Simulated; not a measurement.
# Ge2HoAu2, a composed functional: a self-consistent calculation at fixed positions

Program: an electronic-structure code (development build), plane waves with its own PAW datasets. The cell is a known structure type with other elements put in, at an estimated volume. It was generated, and needn't be a real material.

## Input

Lengths are in Å, energies in eV and positions fractional. Keys for the starting density, mixing and convergence are left out.

```yaml
crystal:
  lattice:
    - [0.0, 4.32651976, 0.0]
    - [4.32651976, 0.0, 0.0]
    - [2.16325988, 2.16325988, -4.98666482]
  atoms:
    - { symbol: Ge, position: [0.375, 0.375, 0.25] }
    - { symbol: Ge, position: [0.625, 0.625, 0.75] }
    - { symbol: Ho, position: [0.0, 0.0, 0.0] }
    - { symbol: Au, position: [0.75, 0.25, 0.5] }
    - { symbol: Au, position: [0.25, 0.75, 0.5] }
kpoints:
  mp_grid: { grid: [5, 5, 4], shift: [0.0, 0.0, 0.0] }
magnetization:
  spin_polarized: false
scf:
  occupations: { method: fermi_dirac }
  lower_state_search: "off"
hamiltonian:
  pseudopotentials: { kind: paw }
  xc:
    exchange: { pbe: { weight: 1.0, kappa: 0.856, mu: 0.1447 } }
    correlation: { pbe: { weight: 1.0, beta: 0.0813 } }
basis:
  ecutwfc: 420
```

## Result

- Free energy: -45765.5626 eV per cell, -9153.1125 eV per atom (its zero depends on the PAW datasets)
- Energy extrapolated to zero smearing: -45765.2022 eV per cell
- Valence electrons: 87
- k-points at the start of the run: 33
- Spin: not polarised

Electrons near each atom are the smooth valence density's integral over a sphere (radii in Å: Ge 1.40, Ho 1.40, Au 1.40). The spheres may overlap, only waves up to 11 Å⁻¹ are summed, and the values aren't ionic charges.

| Atom | Electrons |
|---|---|
| Ge 1 | 13.32 |
| Ge 2 | 13.32 |
| Ho 3 | 18.87 |
| Au 4 | 18.18 |
| Au 5 | 18.18 |

Long-wave Fourier components of the smooth valence density, as its integral over the cell times exp(-iG·r), in electrons:

| h k l | d, Å | Re | Im |
|---|---|---|---|
| 0 0 1 | 4.987 | -14.0 | 0.00 |
| 0 1 0 | 3.969 | 0.24 | 0.00 |
| 0 1 1 | 3.969 | 0.24 | 0.00 |
| 1 0 0 | 3.969 | 0.24 | 0.00 |
| 1 0 1 | 3.969 | 0.24 | 0.00 |
| 1 1 1 | 3.059 | 9.43 | 0.00 |
| 1 -1 0 | 3.059 | 9.43 | 0.00 |
| 0 1 2 | 2.636 | 24.9 | 0.00 |
| 0 1 -1 | 2.636 | 24.9 | 0.00 |
| 1 0 2 | 2.636 | 24.9 | 0.00 |
| 1 0 -1 | 2.636 | 24.9 | 0.00 |
| 1 1 0 | 2.608 | 32.5 | 0.00 |
| 1 1 2 | 2.608 | 32.5 | 0.00 |
| 1 -1 1 | 2.608 | 32.5 | 0.00 |

This state isn't known to be the ground state.
